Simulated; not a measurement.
# P8Au4Ba2, PBE: a self-consistent calculation at fixed positions

Program: an electronic-structure code (development build), plane waves with its own PAW datasets. The cell is a crystal's, with a point defect. It was generated, and needn't be a real material.

## Input

Lengths are in Å, energies in eV and positions fractional. Keys for the starting density, mixing and convergence are left out.

```yaml
crystal:
  lattice:
    - [-3.180612, 4.30823, 0.014602]
    - [3.144844, 0.009684, 10.640733]
    - [3.265285, 4.370463, -0.032002]
  atoms:
    - { symbol: P, position: [0.280578, 0.570457, 0.964511] }
    - { symbol: Au, position: [0.968131, 0.923866, 0.279192] }
    - { symbol: Au, position: [0.702381, 0.421588, 0.045343] }
    - { symbol: Au, position: [0.028747, 0.075955, 0.712144] }
    - { symbol: Ba, position: [0.117446, 0.254947, 0.129717] }
    - { symbol: Ba, position: [0.880483, 0.745647, 0.876326] }
    - { symbol: P, position: [0.119227, 0.591309, 0.398208] }
    - { symbol: P, position: [0.473893, 0.591226, 0.503022] }
    - { symbol: P, position: [0.496889, 0.903784, 0.47523] }
    - { symbol: P, position: [0.403574, 0.904279, 0.11535] }
    - { symbol: P, position: [0.875316, 0.402168, 0.603382] }
    - { symbol: Au, position: [0.535545, 0.407449, 0.477919] }
    - { symbol: P, position: [0.48254, 0.09081, 0.532974] }
    - { symbol: P, position: [0.608312, 0.0905, 0.882034] }
kpoints:
  mp_grid: { grid: [4, 2, 4], shift: [0.0, 0.0, 0.5] }
magnetization:
  spin_polarized: false
scf:
  occupations: { method: fermi_dirac }
  lower_state_search: "off"
hamiltonian:
  pseudopotentials: { kind: paw }
  xc: pbe
basis:
  ecutwfc: 420
```

## Result

- Free energy: -70543.4237 eV per cell, -5038.8160 eV per atom (its zero depends on the PAW datasets)
- Energy extrapolated to zero smearing: -70543.3370 eV per cell
- Valence electrons: 136
- k-points at the start of the run: 16
- Spin: not polarised

Electrons near each atom are the smooth valence density's integral over a sphere (radii in Å: P 1.39, Au 1.40, Ba 1.40). The spheres may overlap, only waves up to 11 Å⁻¹ are summed, and the values aren't ionic charges.

| Atom | Electrons |
|---|---|
| P 1 | 4.46 |
| Au 2 | 18.02 |
| Au 3 | 18.23 |
| Au 4 | 18.13 |
| Ba 5 | 7.38 |
| Ba 6 | 7.37 |
| P 7 | 4.81 |
| P 8 | 5.04 |
| P 9 | 4.88 |
| P 10 | 4.97 |
| P 11 | 5.11 |
| Au 12 | 18.58 |
| P 13 | 4.93 |
| P 14 | 5.05 |

Long-wave Fourier components of the smooth valence density, as its integral over the cell times exp(-iG·r), in electrons:

| h k l | d, Å | Re | Im |
|---|---|---|---|
| 0 1 0 | 10.663 | 0.21 | -14.0 |
| 0 2 0 | 5.332 | 32.4 | 22.5 |
| 0 0 1 | 5.089 | -5.14 | -5.94 |
| 0 1 1 | 5.056 | 3.36 | 6.69 |
| 1 0 0 | 4.995 | 8.91 | 14.8 |
| 1 -1 0 | 4.974 | 28.8 | -20.6 |
| 1 0 1 | 4.339 | 11.3 | 11.3 |
| 0 1 -1 | 4.237 | -10.2 | -3.33 |
| 0 2 1 | 4.181 | 20.3 | -2.93 |
| 1 1 0 | 4.176 | 35.7 | -4.14 |
| 1 -2 0 | 4.140 | 18.7 | 20.6 |
| 1 -1 1 | 4.024 | -18.9 | -3.60 |
| 1 1 1 | 4.013 | -1.16 | -14.4 |
| 0 3 0 | 3.554 | 4.43 | -21.8 |

This state isn't known to be the ground state.
